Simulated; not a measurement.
# K2PdF6, r2SCAN: a self-consistent calculation at fixed positions

Program: an electronic-structure code (development build), plane waves with its own PAW datasets. The cell is a known structure type with other elements put in, at an estimated volume. It was generated, and needn't be a real material.

## Input

Lengths are in Å, energies in eV and positions fractional. Keys for the starting density, mixing and convergence are left out.

```yaml
crystal:
  lattice:
    - [3.243201, 5.617388, 0.0]
    - [-3.243201, 5.617388, 0.0]
    - [0.0, 0.0, 3.711013]
  atoms:
    - { symbol: K, position: [0.3333, 0.3334, 0.5] }
    - { symbol: K, position: [0.6667, 0.6666, 0.5] }
    - { symbol: Pd, position: [0.0, 0.0, 0.0] }
    - { symbol: F, position: [0.233, 0.767, 0.5] }
    - { symbol: F, position: [0.767, 0.0, 0.5] }
    - { symbol: F, position: [0.0, 0.233, 0.5] }
    - { symbol: F, position: [0.662, 0.338, 0.0] }
    - { symbol: F, position: [0.338, 0.0, 0.0] }
    - { symbol: F, position: [0.0, 0.662, 0.0] }
kpoints:
  mp_grid: { grid: [3, 3, 5], shift: [0.0, 0.0, 0.0] }
magnetization:
  spin_polarized: false
scf:
  occupations: { method: fermi_dirac, width: 0.0609 }
  lower_state_search: "off"
hamiltonian:
  pseudopotentials: { kind: paw }
  xc: r2scan
basis:
  ecutwfc: 500
```

## Result

- Free energy: -14926.7502 eV per cell, -1658.5278 eV per atom (its zero depends on the PAW datasets)
- Energy extrapolated to zero smearing: -14926.6506 eV per cell
- Valence electrons: 78
- k-points at the start of the run: 12
- Spin: not polarised

Electrons near each atom are the smooth valence density's integral over a sphere (radii in Å: K 1.40, Pd 1.40, F 0.96). The spheres may overlap, only waves up to 11 Å⁻¹ are summed, and the values aren't ionic charges.

| Atom | Electrons |
|---|---|
| K 1 | 7.86 |
| K 2 | 7.86 |
| Pd 3 | 16.50 |
| F 4 | 6.60 |
| F 5 | 6.60 |
| F 6 | 6.60 |
| F 7 | 6.61 |
| F 8 | 6.61 |
| F 9 | 6.61 |

Long-wave Fourier components of the smooth valence density, as its integral over the cell times exp(-iG·r), in electrons:

| h k l | d, Å | Re | Im |
|---|---|---|---|
| 0 1 0 | 5.617 | 15.7 | 0.00 |
| 1 0 0 | 5.617 | 15.7 | 0.00 |
| 1 1 0 | 5.617 | 15.7 | 0.00 |
| 0 0 1 | 3.711 | 0.89 | 0.00 |
| 1 2 0 | 3.243 | 9.89 | -4.77 |
| 1 -1 0 | 3.243 | 9.89 | -4.77 |
| 2 1 0 | 3.243 | 9.89 | 4.77 |
| 0 1 1 | 3.096 | 9.78 | 0.00 |
| 0 1 -1 | 3.096 | 9.78 | 0.00 |
| 1 0 1 | 3.096 | 9.77 | 0.00 |
| 1 0 -1 | 3.096 | 9.77 | 0.00 |
| 1 1 1 | 3.096 | 9.77 | 0.00 |
| 1 1 -1 | 3.096 | 9.77 | 0.00 |
| 0 2 0 | 2.809 | 1.48 | 0.00 |

This state isn't known to be the ground state.
